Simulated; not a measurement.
# Zr2Ge2Te8, a composed functional: a self-consistent calculation at fixed positions

Program: an electronic-structure code (development build), plane waves with its own PAW datasets. The cell is strained, with displaced atoms. It was generated, and needn't be a real material.

## Input

Lengths are in Å, energies in eV and positions fractional. Keys for the starting density, mixing and convergence are left out.

```yaml
crystal:
  lattice:
    - [3.814217, -0.02054, -0.006023]
    - [1.94822, -7.609626, -0.137391]
    - [0.016644, -0.185515, -10.948746]
  atoms:
    - { symbol: Zr, position: [0.358947, 0.305681, 0.227401] }
    - { symbol: Zr, position: [0.659088, 0.697578, 0.727552] }
    - { symbol: Ge, position: [0.226993, 0.542936, 0.035979] }
    - { symbol: Ge, position: [0.771641, 0.459845, 0.538419] }
    - { symbol: Te, position: [0.986473, 0.02731, 0.256031] }
    - { symbol: Te, position: [0.010127, 0.974191, 0.751868] }
    - { symbol: Te, position: [0.894079, 0.198419, 0.042872] }
    - { symbol: Te, position: [0.108697, 0.797465, 0.535122] }
    - { symbol: Te, position: [0.711609, 0.558847, 0.300885] }
    - { symbol: Te, position: [0.282973, 0.438201, 0.801787] }
    - { symbol: Te, position: [0.385501, 0.239005, 0.503614] }
    - { symbol: Te, position: [0.629531, 0.756994, 0.996736] }
kpoints:
  mp_grid: { grid: [5, 3, 2], shift: [0.0, 0.5, 0.5] }
magnetization:
  spin_polarized: false
scf:
  occupations: { method: fermi_dirac }
  lower_state_search: "off"
hamiltonian:
  pseudopotentials: { kind: paw }
  xc: { exchange: r2scan, correlation: pbe }
basis:
  ecutwfc: 500
```

## Result

- Free energy: -72955.0883 eV per cell, -6079.5907 eV per atom (its zero depends on the PAW datasets)
- Energy extrapolated to zero smearing: -72955.0827 eV per cell
- Valence electrons: 180
- k-points at the start of the run: 15
- Spin: not polarised

Electrons near each atom are the smooth valence density's integral over a sphere (radii in Å: Zr 1.40, Ge 1.40, Te 1.40). The spheres may overlap, only waves up to 11 Å⁻¹ are summed, and the values aren't ionic charges.

| Atom | Electrons |
|---|---|
| Zr 1 | 10.12 |
| Zr 2 | 10.09 |
| Ge 3 | 13.09 |
| Ge 4 | 13.02 |
| Te 5 | 14.24 |
| Te 6 | 14.17 |
| Te 7 | 14.21 |
| Te 8 | 14.16 |
| Te 9 | 14.27 |
| Te 10 | 14.25 |
| Te 11 | 14.26 |
| Te 12 | 14.28 |

Long-wave Fourier components of the smooth valence density, as its integral over the cell times exp(-iG·r), in electrons:

| h k l | d, Å | Re | Im |
|---|---|---|---|
| 0 0 1 | 10.944 | -0.44 | 0.12 |
| 0 1 0 | 7.596 | -20.0 | 0.03 |
| 0 1 1 | 6.344 | -18.7 | 2.56 |
| 0 1 -1 | 6.141 | 17.5 | 2.78 |
| 0 0 2 | 5.472 | 5.80 | -11.5 |
| 0 1 2 | 4.514 | -14.1 | -3.48 |
| 0 1 -2 | 4.369 | -10.6 | 5.38 |
| 0 2 0 | 3.798 | 4.20 | -1.00 |
| 1 1 0 | 3.709 | 14.8 | 1.24 |
| 1 0 0 | 3.690 | 12.5 | 1.25 |
| 0 0 3 | 3.648 | -0.01 | 0.69 |
| 0 2 1 | 3.627 | -17.9 | -14.2 |
| 0 2 -1 | 3.550 | 17.5 | -13.3 |
| 1 1 1 | 3.524 | -9.47 | 0.69 |

This state isn't known to be the ground state.
